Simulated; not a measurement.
# Li2Cd2Nb2O8, r2SCAN: a self-consistent calculation at fixed positions

Program: an electronic-structure code (development build), plane waves with its own PAW datasets. The cell is a known structure type with other elements put in, at an estimated volume. It was generated, and needn't be a real material.

## Input

Lengths are in Å, energies in eV and positions fractional. Keys for the starting density, mixing and convergence are left out.

```yaml
crystal:
  lattice:
    - [3.03233, 4.598894, 0.0]
    - [3.03233, -4.598894, 0.0]
    - [0.0, 0.0, -6.6948]
  atoms:
    - { symbol: Li, position: [0.6637, 0.3363, 0.75] }
    - { symbol: Li, position: [0.3363, 0.6637, 0.25] }
    - { symbol: Cd, position: [0.0, 0.0, 0.0] }
    - { symbol: Cd, position: [0.0, 0.0, 0.5] }
    - { symbol: Nb, position: [0.35663, 0.64337, 0.75] }
    - { symbol: Nb, position: [0.64337, 0.35663, 0.25] }
    - { symbol: O, position: [0.72025, 0.76075, 0.75] }
    - { symbol: O, position: [0.27975, 0.23925, 0.25] }
    - { symbol: O, position: [0.76075, 0.72025, 0.25] }
    - { symbol: O, position: [0.23925, 0.27975, 0.75] }
    - { symbol: O, position: [0.246, 0.754, 0.96772] }
    - { symbol: O, position: [0.754, 0.246, 0.46772] }
    - { symbol: O, position: [0.754, 0.246, 0.03228] }
    - { symbol: O, position: [0.246, 0.754, 0.53228] }
kpoints:
  mp_grid: { grid: [4, 4, 3], shift: [0.5, 0.5, 0.0] }
magnetization:
  spin_polarized: false
scf:
  occupations: { method: fermi_dirac }
  lower_state_search: "off"
hamiltonian:
  pseudopotentials: { kind: paw }
  xc: r2scan
basis:
  ecutwfc: 500
```

## Result

- Free energy: -30633.4158 eV per cell, -2188.1011 eV per atom (its zero depends on the PAW datasets)
- Energy extrapolated to zero smearing: -30633.4158 eV per cell
- Valence electrons: 120
- k-points at the start of the run: 12
- Spin: not polarised

Electrons near each atom are the smooth valence density's integral over a sphere (radii in Å: Li 1.40, Cd 1.40, Nb 1.40, O 0.95). The spheres may overlap, only waves up to 11 Å⁻¹ are summed, and the values aren't ionic charges.

| Atom | Electrons |
|---|---|
| Li 1 | 2.91 |
| Li 2 | 2.91 |
| Cd 3 | 18.66 |
| Cd 4 | 18.66 |
| Nb 5 | 12.95 |
| Nb 6 | 12.95 |
| O 7 | 5.78 |
| O 8 | 5.78 |
| O 9 | 5.78 |
| O 10 | 5.78 |
| O 11 | 5.81 |
| O 12 | 5.81 |
| O 13 | 5.81 |
| O 14 | 5.81 |

Long-wave Fourier components of the smooth valence density, as its integral over the cell times exp(-iG·r), in electrons:

| h k l | d, Å | Re | Im |
|---|---|---|---|
| 0 1 0 | 5.063 | 18.7 | 0.00 |
| 1 0 0 | 5.063 | 18.7 | 0.00 |
| 1 -1 0 | 4.599 | 25.9 | 0.00 |
| 0 1 1 | 4.038 | -14.2 | 0.00 |
| 0 1 -1 | 4.038 | 14.2 | 0.00 |
| 1 0 1 | 4.038 | 14.2 | 0.00 |
| 1 0 -1 | 4.038 | -14.2 | 0.00 |
| 1 -1 1 | 3.791 | -17.2 | 0.00 |
| 1 -1 -1 | 3.791 | 17.2 | 0.00 |
| 0 0 2 | 3.347 | 8.63 | 0.00 |
| 1 1 0 | 3.032 | 44.4 | 0.00 |
| 0 1 2 | 2.792 | 36.7 | 0.00 |
| 0 1 -2 | 2.792 | 36.7 | 0.00 |
| 1 0 2 | 2.792 | 36.7 | 0.00 |

This state isn't known to be the ground state.
